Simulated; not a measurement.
# CuC2N2S2, PBEsol with spin-orbit coupling: a self-consistent calculation at fixed positions

Program: an electronic-structure code (development build), plane waves with its own PAW datasets. The cell is strained, with displaced atoms. It was generated, and needn't be a real material.

## Input

Lengths are in Å, energies in eV and positions fractional. Keys for the starting density, mixing and convergence are left out.

```yaml
crystal:
  lattice:
    - [3.878969, 0.049565, -0.102574]
    - [1.71049, 5.399987, -0.03651]
    - [0.374633, 1.160537, 6.113751]
  atoms:
    - { symbol: Cu, position: [0.998183, 0.00529, 0.005615], spin: 1, spin_axis: [0.06009, 0.18616, 0.98068] }
    - { symbol: C, position: [0.250117, 0.504907, 0.78599] }
    - { symbol: C, position: [0.788759, 0.476317, 0.215874] }
    - { symbol: "N", position: [0.845128, 0.281207, 0.166309] }
    - { symbol: "N", position: [0.144101, 0.714215, 0.844312] }
    - { symbol: S, position: [0.325871, 0.225349, 0.709476] }
    - { symbol: S, position: [0.674451, 0.774284, 0.271535] }
kpoints:
  mp_grid: { grid: [5, 4, 3], shift: [0.5, 0.5, 0.0] }
magnetization:
  noncollinear: true
  spin_orbit: true
scf:
  occupations: { method: fermi_dirac, width: 0.0146 }
hamiltonian:
  pseudopotentials: { kind: paw_fr }
  xc: pbesol
basis:
  ecutwfc: 420
```

## Result

- Free energy: -9606.4013 eV per cell, -1372.3430 eV per atom (its zero depends on the PAW datasets)
- Energy extrapolated to zero smearing: -9606.4006 eV per cell
- Valence electrons: 49
- k-points at the start of the run: 60
- Spin: spinor wavefunctions, with every site's spin moment under 0.01 μB

Electrons near each atom are the smooth valence density's integral over a sphere (radii in Å: Cu 1.40, C 1.06, N 1.02, S 1.32). The spheres may overlap, only waves up to 11 Å⁻¹ are summed, and the values aren't ionic charges.

| Atom | Electrons |
|---|---|
| Cu 1 | 18.55 |
| C 2 | 4.51 |
| C 3 | 4.79 |
| N 4 | 5.36 |
| N 5 | 5.11 |
| S 6 | 5.50 |
| S 7 | 5.47 |

Long-wave Fourier components of the smooth valence density, as the integral over the cell of the density times exp(-iG·r), in electrons:

| h k l | d, Å | Re | Im |
|---|---|---|---|
| 0 0 1 | 6.120 | 22.0 | -0.88 |
| 0 1 0 | 5.282 | 10.2 | -0.94 |
| 0 1 1 | 4.431 | 14.4 | -0.62 |
| 1 0 0 | 3.683 | 17.8 | 0.30 |
| 0 1 -1 | 3.673 | 13.7 | 0.63 |
| 1 1 0 | 3.595 | 14.1 | -0.09 |
| 1 1 1 | 3.250 | 7.52 | -0.68 |
| 1 0 -1 | 3.191 | 3.44 | 1.30 |
| 1 0 1 | 3.122 | 31.0 | -0.64 |
| 0 0 2 | 3.060 | 2.75 | -1.40 |
| 1 1 -1 | 2.969 | 27.5 | 0.35 |
| 0 1 2 | 2.893 | 10.3 | -1.28 |
| 1 -1 0 | 2.656 | 10.7 | 0.67 |
| 0 2 0 | 2.641 | 7.76 | -0.58 |

A later search on this cell and these settings reached a lower state, so the state above isn't the ground state.
